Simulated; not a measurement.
# C5N2H6, PBE: a self-consistent calculation at fixed positions

Program: an electronic-structure code (development build), plane waves with its own PAW datasets. The system is an isolated atom, molecule or cluster in a periodic box.

## Input

Lengths are in Å, energies in eV and positions fractional. Keys for the starting density, mixing and convergence are left out.

```yaml
crystal:
  lattice:
    - [14.207066, 0.0, 0.0]
    - [0.0, 14.625386, 0.0]
    - [0.0, 0.0, 12.574752]
  atoms:
    - { symbol: C, position: [0.465195781, 0.44072333, 0.497286556] }
    - { symbol: C, position: [0.547518347, 0.407149665, 0.447115215] }
    - { symbol: "N", position: [0.613451942, 0.465340598, 0.412431455] }
    - { symbol: C, position: [0.60076772, 0.557185042, 0.421146164] }
    - { symbol: C, position: [0.516557671, 0.593611468, 0.463094442] }
    - { symbol: C, position: [0.450102939, 0.53259935, 0.502692506] }
    - { symbol: "N", position: [0.362141819, 0.571931099, 0.548093462] }
    - { symbol: H, position: [0.413509615, 0.392854724, 0.526535604] }
    - { symbol: H, position: [0.559546157, 0.335196761, 0.444391058] }
    - { symbol: H, position: [0.654933526, 0.602381756, 0.38985914] }
    - { symbol: H, position: [0.509647501, 0.664803239, 0.466748194] }
    - { symbol: H, position: [0.381806103, 0.631274332, 0.585921856] }
    - { symbol: H, position: [0.345066474, 0.526353098, 0.61014086] }
kpoints:
  mp_grid: { grid: [1, 1, 1], shift: [0.0, 0.0, 0.0] }
magnetization:
  spin_polarized: false
scf:
  occupations: { method: fermi_dirac, width: 0.0182 }
  lower_state_search: "off"
hamiltonian:
  pseudopotentials: { kind: paw }
  xc: pbe
basis:
  ecutwfc: 420
```

## Result

- Free energy: -2117.8654 eV per cell, -162.9127 eV per atom (its zero depends on the PAW datasets)
- Energy extrapolated to zero smearing: -2117.8654 eV per cell
- Valence electrons: 36
- k-points at the start of the run: 1
- Spin: not polarised

Electrons near each atom are the smooth valence density's integral over a sphere (radii in Å: C 1.06, N 1.02, H 0.66). The spheres may overlap, only waves up to 11 Å⁻¹ are summed, and the values aren't ionic charges.

| Atom | Electrons |
|---|---|
| C 1 | 4.75 |
| C 2 | 4.81 |
| N 3 | 5.44 |
| C 4 | 4.74 |
| C 5 | 4.74 |
| C 6 | 4.79 |
| N 7 | 5.36 |
| H 8 | 0.88 |
| H 9 | 0.90 |
| H 10 | 0.88 |
| H 11 | 0.92 |
| H 12 | 0.95 |
| H 13 | 0.90 |

Long-wave Fourier components of the smooth valence density, as its integral over the cell times exp(-iG·r), in electrons:

| h k l | d, Å | Re | Im |
|---|---|---|---|
| 0 1 0 | 14.625 | -31.1 | 2.63 |
| 1 0 0 | 14.207 | -29.6 | 0.65 |
| 0 0 1 | 12.575 | -32.5 | -5.16 |
| 1 1 0 | 10.191 | 27.5 | -2.14 |
| 1 -1 0 | 10.191 | 23.5 | 0.98 |
| 0 1 1 | 9.535 | 27.2 | 2.13 |
| 0 1 -1 | 9.535 | 29.0 | -6.81 |
| 1 0 1 | 9.416 | 32.7 | 4.57 |
| 1 0 -1 | 9.416 | 21.2 | -4.55 |
| 1 1 1 | 7.917 | -29.4 | -1.81 |
| 1 1 -1 | 7.917 | -20.5 | 4.54 |
| 1 -1 1 | 7.917 | -27.0 | -6.07 |
| 1 -1 -1 | 7.917 | -15.7 | 3.23 |
| 0 2 0 | 7.313 | 19.3 | -4.21 |

This state isn't known to be the ground state.
